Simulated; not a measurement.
# Pt2GaCr, PBEsol: a self-consistent calculation at fixed positions

Program: an electronic-structure code (development build), plane waves with its own PAW datasets. The cell is a known structure type with other elements put in, then strained and with its atoms displaced. It was generated, and needn't be a real material.

## Input

Lengths are in Å, energies in eV and positions fractional. Keys for the starting density, mixing and convergence are left out.

```yaml
crystal:
  lattice:
    - [3.213349, 0.021115, 0.058607]
    - [-1.588389, 2.895581, 0.06892]
    - [0.084991, -1.749353, 5.336922]
  atoms:
    - { symbol: Pt, position: [0.236671, 0.477229, 0.711006] }
    - { symbol: Pt, position: [0.782784, 0.571217, 0.289756] }
    - { symbol: Ga, position: [0.979288, 0.966577, 0.995722] }
    - { symbol: Cr, position: [0.493356, 0.024167, 0.49999] }
kpoints:
  mp_grid: { grid: [6, 6, 4], shift: [0.0, 0.5, 0.5] }
magnetization:
  spin_polarized: false
scf:
  occupations: { method: gaussian, width: 0.06 }
  lower_state_search: "off"
hamiltonian:
  pseudopotentials: { kind: paw }
  xc: pbesol
basis:
  ecutwfc: 420
```

## Result

- Free energy: -31855.5835 eV per cell, -7963.8959 eV per atom (its zero depends on the PAW datasets)
- Energy extrapolated to zero smearing: -31855.5802 eV per cell
- Valence electrons: 63
- k-points at the start of the run: 72
- Spin: not polarised

Electrons near each atom are the smooth valence density's integral over a sphere (radii in Å: Pt 1.40, Ga 1.40, Cr 1.40). The spheres may overlap, only waves up to 11 Å⁻¹ are summed, and the values aren't ionic charges.

| Atom | Electrons |
|---|---|
| Pt 1 | 17.84 |
| Pt 2 | 17.82 |
| Ga 3 | 12.88 |
| Cr 4 | 15.67 |

Long-wave Fourier components of the smooth valence density, as its integral over the cell times exp(-iG·r), in electrons:

| h k l | d, Å | Re | Im |
|---|---|---|---|
| 0 0 1 | 5.390 | -8.27 | 0.32 |
| 0 1 -1 | 2.822 | -1.35 | 3.12 |
| 1 0 0 | 2.812 | 2.60 | 0.58 |
| 0 1 0 | 2.792 | -1.71 | 3.43 |
| 1 -1 0 | 2.757 | 2.86 | -2.13 |
| 0 0 2 | 2.695 | 0.15 | 0.55 |
| 1 -1 1 | 2.642 | -2.02 | -0.48 |
| 1 0 -1 | 2.613 | -1.82 | 2.34 |
| 1 0 1 | 2.388 | 31.1 | 0.57 |
| 1 -1 -1 | 2.302 | 29.8 | 2.02 |
| 0 1 -2 | 2.284 | 30.2 | -2.23 |
| 0 1 1 | 2.237 | 7.82 | 1.67 |
| 1 -1 2 | 2.114 | 5.05 | -1.14 |
| 1 0 -2 | 2.062 | 4.85 | -0.01 |

This state isn't known to be the ground state.
